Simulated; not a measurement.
# CdNi3N, PBEsol with spin-orbit coupling: a self-consistent calculation at fixed positions

Program: an electronic-structure code (development build), plane waves with its own PAW datasets. The cell is a known structure type with other elements put in, then strained and with its atoms displaced. It was generated, and needn't be a real material.

## Input

Lengths are in Å, energies in eV and positions fractional. Keys for the starting density, mixing and convergence are left out.

```yaml
crystal:
  lattice:
    - [3.54723, -0.062984, -0.023311]
    - [-0.062984, 3.902434, 0.035898]
    - [-0.023311, 0.035898, 3.923033]
  atoms:
    - { symbol: Cd, position: [0.035281, 0.956888, 0.030981] }
    - { symbol: Ni, position: [0.00588, 0.488235, 0.500277], spin: 2, spin_axis: [-0.00594, 0.00915, 0.99994] }
    - { symbol: Ni, position: [0.473958, 0.006592, 0.535919], spin: 2, spin_axis: [-0.00594, 0.00915, 0.99994] }
    - { symbol: Ni, position: [0.475675, 0.547981, 0.029483], spin: 2, spin_axis: [-0.00594, 0.00915, 0.99994] }
    - { symbol: "N", position: [0.500331, 0.5246, 0.494954] }
kpoints:
  mp_grid: { grid: [5, 5, 5], shift: [0.0, 0.0, 0.5] }
magnetization:
  noncollinear: true
  spin_orbit: true
scf:
  occupations: { method: fermi_dirac }
hamiltonian:
  pseudopotentials: { kind: paw_fr }
  xc: pbesol
basis:
  ecutwfc: 420
```

## Result

- Free energy: -25980.7457 eV per cell, -5196.1491 eV per atom (its zero depends on the PAW datasets)
- Energy extrapolated to zero smearing: -25980.6950 eV per cell
- Valence electrons: 79
- k-points at the start of the run: 125
- Spin: spinor wavefunctions, with every site's spin moment under 0.01 μB

Electrons near each atom are the smooth valence density's integral over a sphere (radii in Å: Cd 1.40, Ni 1.38, N 1.02). The spheres may overlap, only waves up to 11 Å⁻¹ are summed, and the values aren't ionic charges.

| Atom | Electrons |
|---|---|
| Cd 1 | 19.18 |
| Ni 2 | 18.75 |
| Ni 3 | 18.19 |
| Ni 4 | 18.35 |
| N 5 | 5.21 |

Long-wave Fourier components of the smooth valence density, as its integral over the cell times exp(-iG·r), in electrons:

| h k l | d, Å | Re | Im |
|---|---|---|---|
| 0 0 1 | 3.922 | -3.55 | -2.53 |
| 0 1 0 | 3.900 | -3.19 | 7.53 |
| 1 0 0 | 3.546 | -3.42 | -8.44 |
| 0 1 1 | 2.791 | 4.58 | 11.2 |
| 0 1 -1 | 2.741 | 1.45 | 5.19 |
| 1 -1 0 | 2.669 | -0.02 | -0.94 |
| 1 0 -1 | 2.646 | 2.16 | 0.60 |
| 1 0 1 | 2.615 | 1.27 | -4.70 |
| 1 1 0 | 2.581 | 2.16 | -3.75 |
| 1 -1 -1 | 2.229 | 38.3 | 7.00 |
| 1 -1 1 | 2.185 | 38.7 | -5.40 |
| 1 1 1 | 2.159 | 40.3 | -5.59 |
| 1 1 -1 | 2.153 | 40.1 | 7.49 |
| 0 0 2 | 1.961 | 39.5 | -11.6 |

This state isn't known to be the ground state.
